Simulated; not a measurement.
# Li3Cl, Hartree-Fock: a self-consistent calculation at fixed positions

Program: an electronic-structure code (development build), plane waves with its own PAW datasets. The cell is a known structure type with other elements put in, at an estimated volume. It was generated, and needn't be a real material.

## Input

Lengths are in Å, energies in eV and positions fractional. Keys for the starting density, mixing and convergence are left out.

```yaml
crystal:
  lattice:
    - [3.780186, 0.0, 0.0]
    - [0.0, 3.780186, 0.0]
    - [0.0, 0.0, 3.780186]
  atoms:
    - { symbol: Li, position: [0.0, 0.5, 0.5] }
    - { symbol: Li, position: [0.5, 0.0, 0.5] }
    - { symbol: Li, position: [0.5, 0.5, 0.0] }
    - { symbol: Cl, position: [0.0, 0.0, 0.0] }
kpoints:
  mp_grid: { grid: [3, 3, 3], shift: [0, 0, 0] }
magnetization:
  spin_polarized: false
scf:
  occupations: { method: fermi_dirac, width: 0.0247 }
hamiltonian:
  pseudopotentials: { kind: paw }
  xc: hf
basis:
  ecutwfc: 420
```

## Result

The hybrid ran on the mesh above. Its free energy and density were then corrected to a 5×5×5 mesh, by adding the change that a PBE run showed between the two meshes.

- Free energy: -1676.2368 eV per cell, -419.0592 eV per atom (its zero depends on the PAW datasets)
- Valence electrons: 16
- k-points at the start of the run: 4
- Spin: not polarised

Electrons near each atom are the smooth valence density's integral over a sphere (radii in Å: Li 1.40, Cl 1.28). The spheres may overlap, only waves up to 11 Å⁻¹ are summed, and the values aren't ionic charges.

| Atom | Electrons |
|---|---|
| Li 1 | 2.78 |
| Li 2 | 2.78 |
| Li 3 | 2.78 |
| Cl 4 | 6.34 |

Long-wave Fourier components of the smooth valence density, as its integral over the cell times exp(-iG·r), in electrons:

| h k l | d, Å | Re | Im |
|---|---|---|---|
| 0 0 1 | 3.780 | 2.11 | 0.00 |
| 0 1 0 | 3.780 | 2.11 | 0.00 |
| 1 0 0 | 3.780 | 2.11 | 0.00 |
| 0 1 1 | 2.673 | 1.49 | 0.00 |
| 0 1 -1 | 2.673 | 1.49 | 0.00 |
| 1 0 1 | 2.673 | 1.49 | 0.00 |
| 1 0 -1 | 2.673 | 1.49 | 0.00 |
| 1 1 0 | 2.673 | 1.49 | 0.00 |
| 1 -1 0 | 2.673 | 1.49 | 0.00 |
| 1 1 1 | 2.183 | 6.43 | 0.00 |
| 1 1 -1 | 2.183 | 6.43 | 0.00 |
| 1 -1 1 | 2.183 | 6.43 | 0.00 |
| 1 -1 -1 | 2.183 | 6.43 | 0.00 |
| 0 0 2 | 1.890 | 5.47 | 0.00 |

This state isn't known to be the ground state.
